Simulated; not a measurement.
# Rh3Pa, PBE: a self-consistent calculation at fixed positions

Program: an electronic-structure code (development build), plane waves with its own PAW datasets. The cell matches entry 1523566 of the Crystallography Open Database, at 0.990 times its volume per atom.

## Input

Lengths are in Å, energies in eV and positions fractional. Keys for the starting density, mixing and convergence are left out.

```yaml
crystal:
  lattice:
    - [4.023506, 0.0, 0.0]
    - [0.0, 4.023506, 0.0]
    - [0.0, 0.0, 4.023506]
  atoms:
    - { symbol: Rh, position: [0.0, 0.5, 0.5] }
    - { symbol: Rh, position: [0.5, 0.0, 0.5] }
    - { symbol: Rh, position: [0.5, 0.5, 0.0] }
    - { symbol: Pa, position: [0.0, 0.0, 0.0] }
kpoints:
  mp_grid: { grid: [5, 5, 5], shift: [0.0, 0.0, 0.0] }
magnetization:
  spin_polarized: false
scf:
  occupations: { method: fermi_dirac }
  lower_state_search: "off"
hamiltonian:
  pseudopotentials: { kind: paw }
  xc: pbe
basis:
  ecutwfc: 420
```

## Result

- Free energy: -32860.0395 eV per cell, -8215.0099 eV per atom (its zero depends on the PAW datasets)
- Energy extrapolated to zero smearing: -32859.9778 eV per cell
- Valence electrons: 64
- k-points at the start of the run: 10
- Spin: not polarised

Electrons near each atom are the smooth valence density's integral over a sphere (radii in Å: Rh 1.40, Pa 1.40). The spheres may overlap, only waves up to 11 Å⁻¹ are summed, and the values aren't ionic charges.

| Atom | Electrons |
|---|---|
| Rh 1 | 16.44 |
| Rh 2 | 16.44 |
| Rh 3 | 16.44 |
| Pa 4 | 9.98 |

Long-wave Fourier components of the smooth valence density, as its integral over the cell times exp(-iG·r), in electrons:

| h k l | d, Å | Re | Im |
|---|---|---|---|
| 0 0 1 | 4.024 | -5.85 | 0.00 |
| 0 1 0 | 4.024 | -5.85 | 0.00 |
| 1 0 0 | 4.024 | -5.85 | 0.00 |
| 0 1 1 | 2.845 | -6.00 | 0.00 |
| 0 1 -1 | 2.845 | -6.00 | 0.00 |
| 1 0 1 | 2.845 | -6.00 | 0.00 |
| 1 0 -1 | 2.845 | -6.00 | 0.00 |
| 1 1 0 | 2.845 | -6.00 | 0.00 |
| 1 -1 0 | 2.845 | -6.00 | 0.00 |
| 1 1 1 | 2.323 | 27.2 | 0.00 |
| 1 1 -1 | 2.323 | 27.2 | 0.00 |
| 1 -1 1 | 2.323 | 27.2 | 0.00 |
| 1 -1 -1 | 2.323 | 27.2 | 0.00 |
| 0 0 2 | 2.012 | 21.7 | 0.00 |

This state isn't known to be the ground state.
